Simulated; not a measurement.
# LaRbO2, PBE: a self-consistent calculation at fixed positions

Program: an electronic-structure code (development build), plane waves with its own PAW datasets. The cell is strained, with displaced atoms. It was generated, and needn't be a real material.

## Input

Lengths are in Å, energies in eV and positions fractional. Keys for the starting density, mixing and convergence are left out.

```yaml
crystal:
  lattice:
    - [3.797324, 0.073298, 0.028076]
    - [-1.835184, 3.228225, 0.00195]
    - [0.00684, -2.144255, 6.341135]
  atoms:
    - { symbol: La, position: [0.573293, 0.032399, 0.52414] }
    - { symbol: Rb, position: [0.002661, 0.981034, 0.00221] }
    - { symbol: O, position: [0.158628, 0.456101, 0.676374] }
    - { symbol: O, position: [0.819843, 0.607736, 0.368677] }
kpoints:
  mp_grid: { grid: [6, 6, 3], shift: [0.5, 0.0, 0.0] }
magnetization:
  spin_polarized: false
scf:
  occupations: { method: fermi_dirac }
  lower_state_search: "off"
hamiltonian:
  pseudopotentials: { kind: paw }
  xc: pbe
basis:
  ecutwfc: 420
```

## Result

- Free energy: -10656.7664 eV per cell, -2664.1916 eV per atom (its zero depends on the PAW datasets)
- Energy extrapolated to zero smearing: -10656.7664 eV per cell
- Valence electrons: 32
- k-points at the start of the run: 54
- Spin: not polarised

Electrons near each atom are the smooth valence density's integral over a sphere (radii in Å: La 1.40, Rb 1.40, O 0.95). The spheres may overlap, only waves up to 11 Å⁻¹ are summed, and the values aren't ionic charges.

| Atom | Electrons |
|---|---|
| La 1 | 8.58 |
| Rb 2 | 7.49 |
| O 3 | 5.72 |
| O 4 | 5.66 |

Long-wave Fourier components of the smooth valence density, as the integral over the cell of the density times exp(-iG·r), in electrons:

| h k l | d, Å | Re | Im |
|---|---|---|---|
| 0 0 1 | 6.351 | -7.75 | 2.10 |
| 1 0 0 | 3.297 | 5.18 | 2.34 |
| 0 1 -1 | 3.211 | 1.16 | 0.76 |
| 1 -1 0 | 3.177 | -0.18 | 0.45 |
| 0 0 2 | 3.175 | 5.43 | -0.52 |
| 1 0 -1 | 3.132 | -0.61 | -3.30 |
| 0 1 0 | 3.096 | 0.34 | 1.31 |
| 1 -1 1 | 3.064 | 0.66 | -3.28 |
| 1 0 1 | 2.756 | 10.6 | -2.41 |
| 0 1 -2 | 2.680 | 13.2 | 1.40 |
| 1 -1 -1 | 2.662 | 13.3 | 2.10 |
| 0 1 1 | 2.490 | 6.92 | -1.00 |
| 1 0 -2 | 2.488 | 5.00 | 2.21 |
| 1 -1 2 | 2.472 | 7.99 | 0.87 |

This state isn't known to be the ground state.
